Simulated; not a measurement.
# O5MnAgBa2, a composed functional: a self-consistent calculation at fixed positions

Program: an electronic-structure code (development build), plane waves with its own PAW datasets. The cell is a known structure type with other elements put in, at an estimated volume. It was generated, and needn't be a real material.

## Input

Lengths are in Å, energies in eV and positions fractional. Keys for the starting density, mixing and convergence are left out.

```yaml
crystal:
  lattice:
    - [3.73644467, 0.0, 0.0]
    - [0.0, 3.73644467, 0.0]
    - [0.0, 0.0, 9.25861813]
  atoms:
    - { symbol: O, position: [0.5, 0.5, 0.0] }
    - { symbol: Mn, position: [0.0, 0.0, 0.5] }
    - { symbol: O, position: [0.5, 0.0, 0.5] }
    - { symbol: O, position: [0.0, 0.5, 0.5] }
    - { symbol: Ag, position: [0.0, 0.0, 0.0] }
    - { symbol: O, position: [0.0, 0.0, 0.3] }
    - { symbol: O, position: [0.0, 0.0, 0.7] }
    - { symbol: Ba, position: [0.5, 0.5, 0.308] }
    - { symbol: Ba, position: [0.5, 0.5, 0.692] }
kpoints:
  mp_grid: { grid: [5, 5, 2], shift: [0.0, 0.0, 0.0] }
magnetization:
  spin_polarized: false
scf:
  occupations: { method: fermi_dirac }
  lower_state_search: "off"
hamiltonian:
  pseudopotentials: { kind: paw }
  xc: { exchange: slater, correlation: pbe }
basis:
  ecutwfc: 420
```

## Result

- Free energy: -25390.8744 eV per cell, -2821.2083 eV per atom (its zero depends on the PAW datasets)
- Energy extrapolated to zero smearing: -25390.7566 eV per cell
- Valence electrons: 84
- k-points at the start of the run: 12
- Spin: not polarised

Electrons near each atom are the smooth valence density's integral over a sphere (radii in Å: O 0.95, Mn 1.40, Ag 1.40, Ba 1.40). The spheres may overlap, only waves up to 11 Å⁻¹ are summed, and the values aren't ionic charges.

| Atom | Electrons |
|---|---|
| O 1 | 5.30 |
| Mn 2 | 16.54 |
| O 3 | 5.71 |
| O 4 | 5.71 |
| Ag 5 | 17.68 |
| O 6 | 5.58 |
| O 7 | 5.58 |
| Ba 8 | 7.53 |
| Ba 9 | 7.53 |

Long-wave Fourier components of the smooth valence density, as its integral over the cell times exp(-iG·r), in electrons:

| h k l | d, Å | Re | Im |
|---|---|---|---|
| 0 0 1 | 9.259 | -11.8 | 0.00 |
| 0 0 2 | 4.629 | 26.4 | 0.00 |
| 0 1 0 | 3.736 | 21.1 | 0.00 |
| 1 0 0 | 3.736 | 21.1 | 0.00 |
| 0 1 1 | 3.465 | -1.90 | 0.00 |
| 0 1 -1 | 3.465 | -1.90 | 0.00 |
| 1 0 1 | 3.465 | -1.90 | 0.00 |
| 1 0 -1 | 3.465 | -1.90 | 0.00 |
| 0 0 3 | 3.086 | 11.8 | 0.00 |
| 0 1 2 | 2.908 | 15.8 | 0.00 |
| 0 1 -2 | 2.908 | 15.8 | 0.00 |
| 1 0 2 | 2.908 | 15.8 | 0.00 |
| 1 0 -2 | 2.908 | 15.8 | 0.00 |
| 1 1 0 | 2.642 | 30.1 | 0.00 |

This state isn't known to be the ground state.
